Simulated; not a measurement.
# Cu6S4K2, a composed functional: a self-consistent calculation at fixed positions

Program: an electronic-structure code (development build), plane waves with its own PAW datasets. The cell is a slab in vacuum. It was generated, and needn't be a real material.

## Input

Lengths are in Å, energies in eV and positions fractional. Keys for the starting density, mixing and convergence are left out.

```yaml
crystal:
  lattice:
    - [7.560452, 0.0, 0.0]
    - [-0.98858, -3.809781, 0.0]
    - [0.0, 0.0, 22.91943195]
  atoms:
    - { symbol: Cu, position: [0.466876, 0.13157, 0.56446587] }
    - { symbol: Cu, position: [0.114256, 0.089638, 0.51426529] }
    - { symbol: S, position: [0.568108, 0.235402, 0.48508203] }
    - { symbol: S, position: [0.033601, 0.969094, 0.608534] }
    - { symbol: Cu, position: [0.723012, 0.773165, 0.58080272] }
    - { symbol: Cu, position: [0.887717, 0.408218, 0.51987746] }
    - { symbol: K, position: [0.348219, 0.209328, 0.37086434] }
    - { symbol: K, position: [0.834361, 0.867679, 0.40483413] }
    - { symbol: Cu, position: [0.399766, 0.679998, 0.50163667] }
    - { symbol: Cu, position: [0.207177, 0.559926, 0.59244413] }
    - { symbol: S, position: [0.446464, 0.724594, 0.62913566] }
    - { symbol: S, position: [0.130281, 0.534829, 0.45367313] }
kpoints:
  mp_grid: { grid: [3, 5, 1], shift: [0.0, 0.0, 0.0] }
magnetization:
  spin_polarized: false
scf:
  occupations: { method: gaussian, width: 0.2381 }
  lower_state_search: "off"
hamiltonian:
  pseudopotentials: { kind: paw }
  xc:
    exchange: { pbe: { weight: 1.0, kappa: 0.602, mu: 0.2726 } }
    correlation: { pbe: { weight: 1.0, beta: 0.056 } }
efield:
  axis: 3
  dipole_correction: true
basis:
  ecutwfc: 420
```

## Result

- Free energy: -46607.6269 eV per cell, -3883.9689 eV per atom (its zero depends on the PAW datasets)
- Energy extrapolated to zero smearing: -46607.5808 eV per cell
- Valence electrons: 156
- k-points at the start of the run: 8
- Spin: not polarised

Electrons near each atom are the smooth valence density's integral over a sphere (radii in Å: Cu 1.40, S 1.32, K 1.40). The spheres may overlap, only waves up to 11 Å⁻¹ are summed, and the values aren't ionic charges.

| Atom | Electrons |
|---|---|
| Cu 1 | 19.24 |
| Cu 2 | 18.81 |
| S 3 | 5.70 |
| S 4 | 5.33 |
| Cu 5 | 18.44 |
| Cu 6 | 18.52 |
| K 7 | 7.84 |
| K 8 | 7.86 |
| Cu 9 | 18.90 |
| Cu 10 | 19.13 |
| S 11 | 5.66 |
| S 12 | 5.50 |

Long-wave Fourier components of the smooth valence density, as the integral over the cell of the density times exp(-iG·r), in electrons:

| h k l | d, Å | Re | Im |
|---|---|---|---|
| 0 0 1 | 22.919 | -140 | 25.7 |
| 0 0 2 | 11.460 | 98.8 | -45.3 |
| 0 0 3 | 7.640 | -50.9 | 54.4 |
| 1 0 0 | 7.318 | -4.75 | -18.2 |
| 1 0 1 | 6.971 | 5.13 | 12.6 |
| 1 0 -1 | 6.971 | 0.58 | 18.4 |
| 1 0 2 | 6.168 | -2.32 | -3.80 |
| 1 0 -2 | 6.168 | 5.32 | -14.9 |
| 0 0 4 | 5.730 | 13.3 | -51.7 |
| 1 0 3 | 5.285 | -1.69 | -3.37 |
| 1 0 -3 | 5.285 | -9.46 | 11.2 |
| 0 0 5 | 4.584 | 5.09 | 39.8 |
| 1 0 4 | 4.511 | 5.58 | 4.63 |
| 1 0 -4 | 4.511 | 9.53 | -10.4 |

This state isn't known to be the ground state.
